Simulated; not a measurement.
# B2O6F2Cd2, r2SCAN: a self-consistent calculation at fixed positions

Program: an electronic-structure code (development build), plane waves with its own PAW datasets. The cell is disordered. It was generated, and needn't be a real material.

## Input

Lengths are in Å, energies in eV and positions fractional. Keys for the starting density, mixing and convergence are left out.

```yaml
crystal:
  lattice:
    - [3.17774, -0.567977, 0.502909]
    - [2.646052, 6.775982, 0.84494]
    - [-0.827129, 0.429167, 6.030273]
  atoms:
    - { symbol: B, position: [0.984177, 0.509718, 0.124284] }
    - { symbol: B, position: [0.143538, 0.988205, 0.842972] }
    - { symbol: O, position: [0.538419, 0.313267, 0.244018] }
    - { symbol: O, position: [0.518965, 0.203649, 0.73662] }
    - { symbol: O, position: [0.605681, 0.057851, 0.037228] }
    - { symbol: O, position: [0.126918, 0.698029, 0.851219] }
    - { symbol: F, position: [0.922872, 0.800045, 0.119131] }
    - { symbol: F, position: [0.05162, 0.261176, 0.530218] }
    - { symbol: Cd, position: [0.782296, 0.977206, 0.450559] }
    - { symbol: Cd, position: [0.461094, 0.596635, 0.462907] }
    - { symbol: O, position: [0.034938, 0.213785, 0.069482] }
    - { symbol: O, position: [0.546977, 0.454696, 0.89625] }
kpoints:
  mp_grid: { grid: [6, 3, 3], shift: [0.0, 0.0, 0.5] }
magnetization:
  spin_polarized: false
scf:
  occupations: { method: fermi_dirac }
  lower_state_search: "off"
hamiltonian:
  pseudopotentials: { kind: paw }
  xc: r2scan
basis:
  ecutwfc: 500
```

## Result

- Free energy: -21846.3466 eV per cell, -1820.5289 eV per atom (its zero depends on the PAW datasets)
- Energy extrapolated to zero smearing: -21846.2428 eV per cell
- Valence electrons: 96
- k-points at the start of the run: 28
- Spin: not polarised

Electrons near each atom are the smooth valence density's integral over a sphere (radii in Å: B 1.15, O 0.95, F 0.96, Cd 1.40). The spheres may overlap, only waves up to 11 Å⁻¹ are summed, and the values aren't ionic charges.

| Atom | Electrons |
|---|---|
| B 1 | 1.91 |
| B 2 | 1.91 |
| O 3 | 5.31 |
| O 4 | 5.25 |
| O 5 | 5.33 |
| O 6 | 5.32 |
| F 7 | 6.63 |
| F 8 | 6.59 |
| Cd 9 | 18.45 |
| Cd 10 | 18.42 |
| O 11 | 5.26 |
| O 12 | 5.26 |

Long-wave Fourier components of the smooth valence density, as its integral over the cell times exp(-iG·r), in electrons:

| h k l | d, Å | Re | Im |
|---|---|---|---|
| 0 1 0 | 7.101 | 3.36 | -1.38 |
| 0 0 1 | 6.049 | -15.1 | -8.21 |
| 0 1 1 | 4.936 | 2.35 | -7.96 |
| 0 1 -1 | 4.332 | -2.72 | -1.89 |
| 0 2 0 | 3.550 | 3.64 | -10.1 |
| 0 2 1 | 3.254 | -8.31 | 3.31 |
| 1 0 0 | 3.195 | -7.58 | 11.8 |
| 1 1 0 | 3.172 | 16.4 | 19.5 |
| 0 0 2 | 3.024 | 25.6 | 8.45 |
| 0 1 2 | 2.924 | -4.55 | 1.19 |
| 0 2 -1 | 2.900 | -17.1 | 9.23 |
| 1 1 1 | 2.856 | -5.72 | 1.70 |
| 1 0 -1 | 2.848 | 0.13 | -3.78 |
| 1 0 1 | 2.802 | 16.3 | -6.36 |

This state isn't known to be the ground state.
